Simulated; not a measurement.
# SrFeO2, a composed functional: a self-consistent calculation at fixed positions

Program: an electronic-structure code (development build), plane waves with its own PAW datasets. The cell matches entry 4124111 of the Crystallography Open Database, at 1.048 times its volume per atom.

## Input

Lengths are in Å, energies in eV and positions fractional. Keys for the starting density, mixing and convergence are left out.

```yaml
crystal:
  lattice:
    - [4.053728, 0.0, 0.0]
    - [0.0, 4.053728, 0.0]
    - [0.0, 0.0, 3.529363]
  atoms:
    - { symbol: Sr, position: [0.5, 0.5, 0.5], spin: 0.0 }
    - { symbol: Fe, position: [0.0, 0.0, 0.0], spin: 4.0 }
    - { symbol: O, position: [0.5, 0.0, 0.0], spin: 0.0 }
    - { symbol: O, position: [0.0, 0.5, 0.0], spin: 0.0 }
kpoints:
  mp_grid: { grid: [5, 5, 5], shift: [0, 0, 0] }
magnetization:
  spin_polarized: true
scf:
  occupations: { method: fermi_dirac }
hamiltonian:
  pseudopotentials: { kind: paw }
  xc: { preset: r2scan0, exx: 0.321 }
basis:
  ecutwfc: 500
```

## Result

- Free energy: -9178.6741 eV per cell, -2294.6685 eV per atom (its zero depends on the PAW datasets)
- Energy extrapolated to zero smearing: -9178.6741 eV per cell
- Valence electrons: 38
- k-points at the start of the run: 18
- Spin: collinear
- Total spin moment of the cell: about 4.0 μB

Electrons near each atom are the smooth valence density's integral over a sphere (radii in Å: Sr 1.40, Fe 1.40, O 0.95). The spheres may overlap, only waves up to 11 Å⁻¹ are summed, and the values aren't ionic charges. The spin moments are the program's own, from other spheres that don't overlap.

| Atom | Electrons | Spin moment, μB |
|---|---|---|
| Sr 1 | 8.05 | -0.01 |
| Fe 2 | 15.51 | 3.55 |
| O 3 | 5.74 | 0.13 |
| O 4 | 5.74 | 0.13 |

Long-wave Fourier components of the smooth valence density, as its integral over the cell times exp(-iG·r), in electrons:

| h k l | d, Å | Re | Im |
|---|---|---|---|
| 0 1 0 | 4.054 | 6.62 | 0.00 |
| 1 0 0 | 4.054 | 6.62 | 0.00 |
| 0 0 1 | 3.529 | 16.7 | 0.00 |
| 1 1 0 | 2.866 | 6.49 | 0.00 |
| 1 -1 0 | 2.866 | 6.49 | 0.00 |
| 0 1 1 | 2.662 | 14.4 | 0.00 |
| 0 1 -1 | 2.662 | 14.4 | 0.00 |
| 1 0 1 | 2.662 | 14.4 | 0.00 |
| 1 0 -1 | 2.662 | 14.4 | 0.00 |
| 1 1 1 | 2.225 | -0.69 | 0.00 |
| 1 1 -1 | 2.225 | -0.69 | 0.00 |
| 1 -1 1 | 2.225 | -0.69 | 0.00 |
| 1 -1 -1 | 2.225 | -0.69 | 0.00 |
| 0 2 0 | 2.027 | 17.3 | 0.00 |

This state isn't known to be the ground state. A hybrid can settle in a wrong state on a partly filled d or f shell, so these values are doubtful.
